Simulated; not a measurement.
# Br2CdPb, PBE: a self-consistent calculation at fixed positions

Program: an electronic-structure code (development build), plane waves with its own PAW datasets. The cell is a known structure type with other elements put in, then strained and with its atoms displaced. It was generated, and needn't be a real material.

## Input

Lengths are in Å, energies in eV and positions fractional. Keys for the starting density, mixing and convergence are left out.

```yaml
crystal:
  lattice:
    - [-0.007059, 3.861149, 3.90357]
    - [3.811807, 0.001332, 3.89518]
    - [3.830974, 3.871925, -0.017836]
  atoms:
    - { symbol: Br, position: [0.431705, 0.530362, 0.511687] }
    - { symbol: Cd, position: [0.654351, 0.859129, 0.770426] }
    - { symbol: Pb, position: [0.930288, 0.035785, 0.003535] }
    - { symbol: Br, position: [0.177528, 0.311886, 0.243412] }
kpoints:
  mp_grid: { grid: [4, 4, 4], shift: [0.5, 0.5, 0.5] }
magnetization:
  spin_polarized: false
scf:
  occupations: { method: fermi_dirac }
  lower_state_search: "off"
hamiltonian:
  pseudopotentials: { kind: paw }
  xc: pbe
basis:
  ecutwfc: 420
```

## Result

- Free energy: -25728.1397 eV per cell, -6432.0349 eV per atom (its zero depends on the PAW datasets)
- Energy extrapolated to zero smearing: -25728.1346 eV per cell
- Valence electrons: 48
- k-points at the start of the run: 32
- Spin: not polarised

Electrons near each atom are the smooth valence density's integral over a sphere (radii in Å: Br 1.40, Cd 1.40, Pb 1.40). The spheres may overlap, only waves up to 11 Å⁻¹ are summed, and the values aren't ionic charges.

| Atom | Electrons |
|---|---|
| Br 1 | 6.02 |
| Cd 2 | 18.61 |
| Pb 3 | 11.75 |
| Br 4 | 6.00 |

Long-wave Fourier components of the smooth valence density, as its integral over the cell times exp(-iG·r), in electrons:

| h k l | d, Å | Re | Im |
|---|---|---|---|
| 0 0 1 | 4.482 | 7.57 | 11.6 |
| 1 0 0 | 4.466 | -2.44 | 11.5 |
| 1 1 1 | 4.455 | 1.13 | -10.2 |
| 0 1 0 | 4.453 | 13.6 | 6.97 |
| 1 1 0 | 3.908 | -6.56 | 3.98 |
| 1 0 1 | 3.866 | -5.14 | -3.84 |
| 0 1 1 | 3.825 | -1.62 | 9.29 |
| 0 1 -1 | 2.752 | 22.0 | -9.33 |
| 2 1 1 | 2.745 | 21.1 | 11.3 |
| 1 0 -1 | 2.743 | 19.7 | 13.5 |
| 1 2 1 | 2.724 | 19.1 | -10.8 |
| 1 1 2 | 2.723 | 23.0 | -2.54 |
| 1 -1 0 | 2.715 | 12.2 | 19.2 |
| 1 1 -1 | 2.356 | 3.54 | 10.4 |

This state isn't known to be the ground state.
